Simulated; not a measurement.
# LuGe2Co2, a composed functional +U: a self-consistent calculation at fixed positions

Program: an electronic-structure code (development build), plane waves with its own PAW datasets. The cell is a known structure type with other elements put in, at an estimated volume. It was generated, and needn't be a real material.

## Input

Lengths are in Å, energies in eV and positions fractional. Keys for the starting density, mixing and convergence are left out.

```yaml
crystal:
  lattice:
    - [0.0, 3.883821, 0.0]
    - [3.883821, 0.0, 0.0]
    - [1.94191, 1.94191, -4.918784]
  atoms:
    - { symbol: Lu, position: [0.0, 0.0, 0.0] }
    - { symbol: Ge, position: [0.3728, 0.3728, 0.2544] }
    - { symbol: Ge, position: [0.6272, 0.6272, 0.7456] }
    - { symbol: Co, position: [0.75, 0.25, 0.5] }
    - { symbol: Co, position: [0.25, 0.75, 0.5] }
kpoints:
  mp_grid: { grid: [5, 5, 4], shift: [0.5, 0.5, 0.0] }
magnetization:
  spin_polarized: false
scf:
  occupations: { method: methfessel_paxton, width: 0.122 }
  lower_state_search: "off"
hamiltonian:
  pseudopotentials: { kind: paw }
  xc: { exchange: pbe, correlation: lda }
  hubbard:
    projectors: all-electron-ortho-atomic
    sites: [{ species: Co, l: d, u_eff: 5.45 }]
basis:
  ecutwfc: 420
```

## Result

- Free energy: -33780.8400 eV per cell, -6756.1680 eV per atom (its zero depends on the PAW datasets)
- Energy extrapolated to zero smearing: -33780.8391 eV per cell
- Valence electrons: 87
- k-points at the start of the run: 33
- Spin: not polarised

Electrons near each atom are the smooth valence density's integral over a sphere (radii in Å: Lu 1.40, Ge 1.40, Co 1.39). The spheres may overlap, only waves up to 11 Å⁻¹ are summed, and the values aren't ionic charges.

| Atom | Electrons |
|---|---|
| Lu 1 | 22.91 |
| Ge 2 | 13.56 |
| Ge 3 | 13.56 |
| Co 4 | 17.21 |
| Co 5 | 17.21 |

Eigenvalues of the Hubbard occupation matrices (for one spin):

- Co 4 3d: 0.57 0.84 0.88 0.88 0.92
- Co 5 3d: 0.57 0.84 0.88 0.88 0.92

Long-wave Fourier components of the smooth valence density, as its integral over the cell times exp(-iG·r), in electrons:

| h k l | d, Å | Re | Im |
|---|---|---|---|
| 0 0 1 | 4.919 | -9.77 | 0.00 |
| 0 1 0 | 3.612 | 4.02 | 0.00 |
| 0 1 1 | 3.612 | 4.02 | 0.00 |
| 1 0 0 | 3.612 | 4.02 | 0.00 |
| 1 0 1 | 3.612 | 4.02 | 0.00 |
| 1 1 1 | 2.746 | 10.3 | 0.00 |
| 1 -1 0 | 2.746 | 10.3 | 0.00 |
| 0 1 -1 | 2.506 | 28.0 | 0.00 |
| 1 0 -1 | 2.506 | 28.0 | 0.00 |
| 0 1 2 | 2.506 | 28.0 | 0.00 |
| 1 0 2 | 2.506 | 28.0 | 0.00 |
| 0 0 2 | 2.459 | 20.3 | 0.00 |
| 1 1 0 | 2.398 | 36.6 | 0.00 |
| 1 1 2 | 2.398 | 36.5 | 0.00 |

This state isn't known to be the ground state.
